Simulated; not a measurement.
# Ti2C4, a composed functional: a self-consistent calculation at fixed positions

Program: an electronic-structure code (development build), plane waves with its own PAW datasets. The cell is a known structure type with other elements put in, then strained and with its atoms displaced. It was generated, and needn't be a real material.

## Input

Lengths are in Å, energies in eV and positions fractional. Keys for the starting density, mixing and convergence are left out.

```yaml
crystal:
  lattice:
    - [-3.608398, 2.138897, -0.012759]
    - [-0.018492, 2.084204, 3.566115]
    - [3.540463, 2.021673, 0.017149]
  atoms:
    - { symbol: Ti, position: [0.987398, 0.965588, 0.011375] }
    - { symbol: Ti, position: [0.76363, 0.476583, 0.295149] }
    - { symbol: C, position: [0.659383, 0.993146, 0.3142] }
    - { symbol: C, position: [0.32572, 0.027351, 0.661634] }
    - { symbol: C, position: [0.07905, 0.512483, 0.918912] }
    - { symbol: C, position: [0.433598, 0.523624, 0.580906] }
kpoints:
  mp_grid: { grid: [3, 3, 3], shift: [0, 0, 0] }
magnetization:
  spin_polarized: false
scf:
  occupations: { method: fermi_dirac }
hamiltonian:
  pseudopotentials: { kind: paw }
  xc: { exchange: pbesol, correlation: pbesol, exx: { coeff: 0.144 } }
basis:
  ecutwfc: 420
```

## Result

The hybrid ran on the mesh above. Its free energy and density were then corrected to a 6×5×6 mesh, by adding the change that a PBEsol run showed between the two meshes.

- Free energy: -5938.8167 eV per cell, -989.8028 eV per atom (its zero depends on the PAW datasets)
- Valence electrons: 40
- k-points at the start of the run: 14
- Spin: not polarised

Electrons near each atom are the smooth valence density's integral over a sphere (radii in Å: Ti 1.40, C 1.06). The spheres may overlap, only waves up to 11 Å⁻¹ are summed, and the values aren't ionic charges.

| Atom | Electrons |
|---|---|
| Ti 1 | 11.87 |
| Ti 2 | 11.82 |
| C 3 | 3.59 |
| C 4 | 3.55 |
| C 5 | 3.58 |
| C 6 | 3.60 |

Long-wave Fourier components of the smooth valence density, as its integral over the cell times exp(-iG·r), in electrons:

| h k l | d, Å | Re | Im |
|---|---|---|---|
| 1 0 -1 | 3.573 | 0.23 | -0.43 |
| 0 1 0 | 3.564 | -0.11 | 0.84 |
| 1 0 0 | 3.249 | 5.95 | 6.10 |
| 1 1 0 | 3.243 | 5.39 | -3.42 |
| 0 1 1 | 3.182 | 6.62 | 6.25 |
| 0 0 1 | 3.166 | 3.24 | -5.77 |
| 1 -1 -1 | 2.534 | 8.20 | -0.37 |
| 1 1 -1 | 2.512 | 7.89 | 4.92 |
| 1 1 1 | 2.079 | 0.00 | 2.79 |
| 2 0 -1 | 2.015 | 7.35 | -5.94 |
| 2 1 -1 | 2.008 | 5.85 | 8.86 |
| 1 -1 0 | 1.993 | 2.58 | -4.23 |
| 1 2 0 | 1.989 | 1.32 | 6.21 |
| 0 2 1 | 1.979 | 4.10 | -1.76 |

This state isn't known to be the ground state.
